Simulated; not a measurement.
# O10Eu10Cl10, PBEsol: a self-consistent calculation at fixed positions

Program: an electronic-structure code (development build), plane waves with its own PAW datasets. The cell is a slab in vacuum. It was generated, and needn't be a real material.

## Input

Lengths are in Å, energies in eV and positions fractional. Keys for the starting density, mixing and convergence are left out.

```yaml
crystal:
  lattice:
    - [3.981692, 0.0, 0.0]
    - [0.019274, -6.673033, 0.0]
    - [0.0, 0.0, 34.88185306]
  atoms:
    - { symbol: O, position: [0.016798, 0.990698, 0.29877688] }
    - { symbol: O, position: [0.995871, 0.027412, 0.41483554] }
    - { symbol: O, position: [0.006344, 0.036618, 0.52605336] }
    - { symbol: O, position: [0.008194, 0.030796, 0.63598051] }
    - { symbol: O, position: [0.002181, 0.016117, 0.75313244] }
    - { symbol: O, position: [0.49595, 0.992558, 0.24367972] }
    - { symbol: O, position: [0.485139, 0.012811, 0.35771119] }
    - { symbol: O, position: [0.490642, 0.026906, 0.47059231] }
    - { symbol: O, position: [0.494429, 0.042475, 0.58215421] }
    - { symbol: O, position: [0.505336, 0.023306, 0.69628002] }
    - { symbol: Eu, position: [0.982824, 0.182211, 0.2447825] }
    - { symbol: Eu, position: [0.990253, 0.183805, 0.35746542] }
    - { symbol: Eu, position: [0.996284, 0.193866, 0.46971785] }
    - { symbol: Eu, position: [0.999196, 0.200154, 0.58301043] }
    - { symbol: Eu, position: [0.984766, 0.183699, 0.69499252] }
    - { symbol: Eu, position: [0.489045, 0.844582, 0.30023483] }
    - { symbol: Eu, position: [0.475876, 0.857196, 0.4150044] }
    - { symbol: Eu, position: [0.509335, 0.849184, 0.52889793] }
    - { symbol: Eu, position: [0.504424, 0.890166, 0.6340659] }
    - { symbol: Eu, position: [0.48911, 0.876779, 0.75366362] }
    - { symbol: Cl, position: [0.004452, 0.622986, 0.24631736] }
    - { symbol: Cl, position: [0.982003, 0.629506, 0.35558569] }
    - { symbol: Cl, position: [0.982594, 0.642794, 0.46941421] }
    - { symbol: Cl, position: [0.995164, 0.672201, 0.58114973] }
    - { symbol: Cl, position: [0.985345, 0.672036, 0.70095674] }
    - { symbol: Cl, position: [0.503857, 0.371767, 0.29848354] }
    - { symbol: Cl, position: [0.489216, 0.405942, 0.41106419] }
    - { symbol: Cl, position: [0.509819, 0.384536, 0.52957894] }
    - { symbol: Cl, position: [0.481349, 0.386867, 0.63966386] }
    - { symbol: Cl, position: [0.486765, 0.416707, 0.75632029] }
kpoints:
  mp_grid: { grid: [5, 3, 1], shift: [0.5, 0.5, 0.0] }
magnetization:
  spin_polarized: false
scf:
  occupations: { method: fermi_dirac }
  lower_state_search: "off"
hamiltonian:
  pseudopotentials: { kind: paw }
  xc: pbesol
efield:
  axis: 3
  dipole_correction: true
  amplitude: -0.086
basis:
  ecutwfc: 420
```

## Result

- Free energy: -102854.2676 eV per cell, -3428.4756 eV per atom (its zero depends on the PAW datasets)
- Energy extrapolated to zero smearing: -102850.3699 eV per cell
- Valence electrons: 300
- k-points at the start of the run: 8
- Spin: not polarised

Electrons near each atom are the smooth valence density's integral over a sphere (radii in Å: O 0.95, Eu 1.40, Cl 1.28). The spheres may overlap, only waves up to 11 Å⁻¹ are summed, and the values aren't ionic charges.

| Atom | Electrons |
|---|---|
| O 1 | 5.69 |
| O 2 | 5.70 |
| O 3 | 5.67 |
| O 4 | 5.75 |
| O 5 | 5.63 |
| O 6 | 5.58 |
| O 7 | 5.68 |
| O 8 | 5.68 |
| O 9 | 5.76 |
| O 10 | 5.69 |
| Eu 11 | 14.73 |
| Eu 12 | 14.78 |
| Eu 13 | 14.86 |
| Eu 14 | 14.93 |
| Eu 15 | 14.80 |
| Eu 16 | 14.89 |
| Eu 17 | 14.84 |
| Eu 18 | 14.77 |
| Eu 19 | 15.01 |
| Eu 20 | 14.85 |
| Cl 21 | 6.18 |
| Cl 22 | 6.21 |
| Cl 23 | 6.21 |
| Cl 24 | 6.23 |
| Cl 25 | 6.18 |
| Cl 26 | 6.21 |
| Cl 27 | 6.21 |
| Cl 28 | 6.23 |
| Cl 29 | 6.21 |
| Cl 30 | 6.15 |

Long-wave Fourier components of the smooth valence density, as the integral over the cell of the density times exp(-iG·r), in electrons:

| h k l | d, Å | Re | Im |
|---|---|---|---|
| 0 0 1 | 34.882 | -166 | -1.95 |
| 0 0 2 | 17.441 | -32.6 | -0.66 |
| 0 0 3 | 11.627 | 44.3 | 4.25 |
| 0 0 4 | 8.720 | 31.4 | -3.76 |
| 0 0 5 | 6.976 | -13.7 | 0.67 |
| 0 1 0 | 6.673 | 89.6 | -14.5 |
| 0 1 1 | 6.554 | -53.1 | 14.0 |
| 0 1 -1 | 6.554 | -45.5 | 4.59 |
| 0 1 2 | 6.232 | -17.8 | -4.39 |
| 0 1 -2 | 6.232 | -4.51 | 3.15 |
| 0 0 6 | 5.814 | -34.3 | 1.30 |
| 0 1 3 | 5.788 | 23.4 | -2.65 |
| 0 1 -3 | 5.788 | 8.50 | -3.33 |
| 0 1 4 | 5.300 | 16.7 | 3.23 |

This state isn't known to be the ground state. Spin polarisation was switched off, and a magnetic state may lie much lower.
